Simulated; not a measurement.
# Ca2Ti6O8, PBE +U: a self-consistent calculation at fixed positions

Program: an electronic-structure code (development build), plane waves with its own PAW datasets. The cell is a known structure type with other elements put in, at an estimated volume. It was generated, and needn't be a real material.

## Input

Lengths are in Å, energies in eV and positions fractional. Keys for the starting density, mixing and convergence are left out.

```yaml
crystal:
  lattice:
    - [5.80315641, 0.0, 0.0]
    - [0.0, 5.80315641, 0.0]
    - [0.0, 0.0, 5.80315641]
  atoms:
    - { symbol: Ca, position: [0.0, 0.0, 0.0] }
    - { symbol: Ca, position: [0.5, 0.5, 0.5] }
    - { symbol: Ti, position: [0.25, 0.0, 0.5] }
    - { symbol: Ti, position: [0.5, 0.75, 0.0] }
    - { symbol: Ti, position: [0.75, 0.0, 0.5] }
    - { symbol: Ti, position: [0.5, 0.25, 0.0] }
    - { symbol: Ti, position: [0.0, 0.5, 0.75] }
    - { symbol: Ti, position: [0.0, 0.5, 0.25] }
    - { symbol: O, position: [0.25, 0.25, 0.25] }
    - { symbol: O, position: [0.25, 0.75, 0.75] }
    - { symbol: O, position: [0.75, 0.75, 0.25] }
    - { symbol: O, position: [0.75, 0.25, 0.75] }
    - { symbol: O, position: [0.75, 0.75, 0.75] }
    - { symbol: O, position: [0.75, 0.25, 0.25] }
    - { symbol: O, position: [0.25, 0.25, 0.75] }
    - { symbol: O, position: [0.25, 0.75, 0.25] }
kpoints:
  mp_grid: { grid: [3, 3, 3], shift: [0.0, 0.0, 0.0] }
magnetization:
  spin_polarized: true
scf:
  occupations: { method: methfessel_paxton, width: 0.0846 }
hamiltonian:
  pseudopotentials: { kind: paw }
  xc: pbe
  hubbard:
    projectors: all-electron-ortho-atomic
    sites: [{ species: Ti, l: d, u_eff: 6.81 }]
basis:
  ecutwfc: 420
```

## Result

- Free energy: -23165.5366 eV per cell, -1447.8460 eV per atom (its zero depends on the PAW datasets)
- Energy extrapolated to zero smearing: -23165.5366 eV per cell
- Valence electrons: 140
- k-points at the start of the run: 14 (the crystal's symmetry wasn't imposed)
- Spin: collinear
- Total spin moment of the cell: about 0.0 μB

Electrons near each atom are the smooth valence density's integral over a sphere (radii in Å: Ca 1.40, Ti 1.40, O 0.95). The spheres may overlap, only waves up to 11 Å⁻¹ are summed, and the values aren't ionic charges. The spin moments are the program's own, from other spheres that don't overlap.

| Atom | Electrons | Spin moment, μB |
|---|---|---|
| Ca 1 | 8.59 | -0.01 |
| Ca 2 | 8.59 | 0.01 |
| Ti 3 | 11.26 | -1.14 |
| Ti 4 | 11.26 | -1.14 |
| Ti 5 | 11.26 | 1.14 |
| Ti 6 | 11.26 | 1.14 |
| Ti 7 | 11.26 | 1.14 |
| Ti 8 | 11.26 | -1.14 |
| O 9 | 5.80 | 0.02 |
| O 10 | 5.80 | 0.02 |
| O 11 | 5.80 | 0.02 |
| O 12 | 5.80 | -0.06 |
| O 13 | 5.80 | -0.02 |
| O 14 | 5.80 | -0.02 |
| O 15 | 5.80 | -0.02 |
| O 16 | 5.80 | 0.06 |

Long-wave Fourier components of the smooth valence density, as its integral over the cell times exp(-iG·r), in electrons:

| h k l | d, Å | Re | Im |
|---|---|---|---|
| 0 1 1 | 4.104 | -3.75 | 0.00 |
| 0 1 -1 | 4.104 | -3.75 | 0.05 |
| 1 0 1 | 4.104 | -3.75 | -0.05 |
| 1 0 -1 | 4.104 | -3.75 | 0.00 |
| 1 1 0 | 4.104 | -3.75 | 0.00 |
| 1 -1 0 | 4.104 | -3.75 | -0.05 |
| 0 0 2 | 2.902 | -10.1 | 0.00 |
| 0 2 0 | 2.902 | -10.1 | 0.00 |
| 2 0 0 | 2.902 | -10.1 | 0.00 |
| 0 1 2 | 2.595 | 25.9 | 0.14 |
| 0 1 -2 | 2.595 | 25.9 | 0.13 |
| 0 2 1 | 2.595 | -25.9 | 0.14 |
| 0 2 -1 | 2.595 | -25.9 | -0.13 |
| 1 0 2 | 2.595 | -25.9 | 0.13 |

This state isn't known to be the ground state.
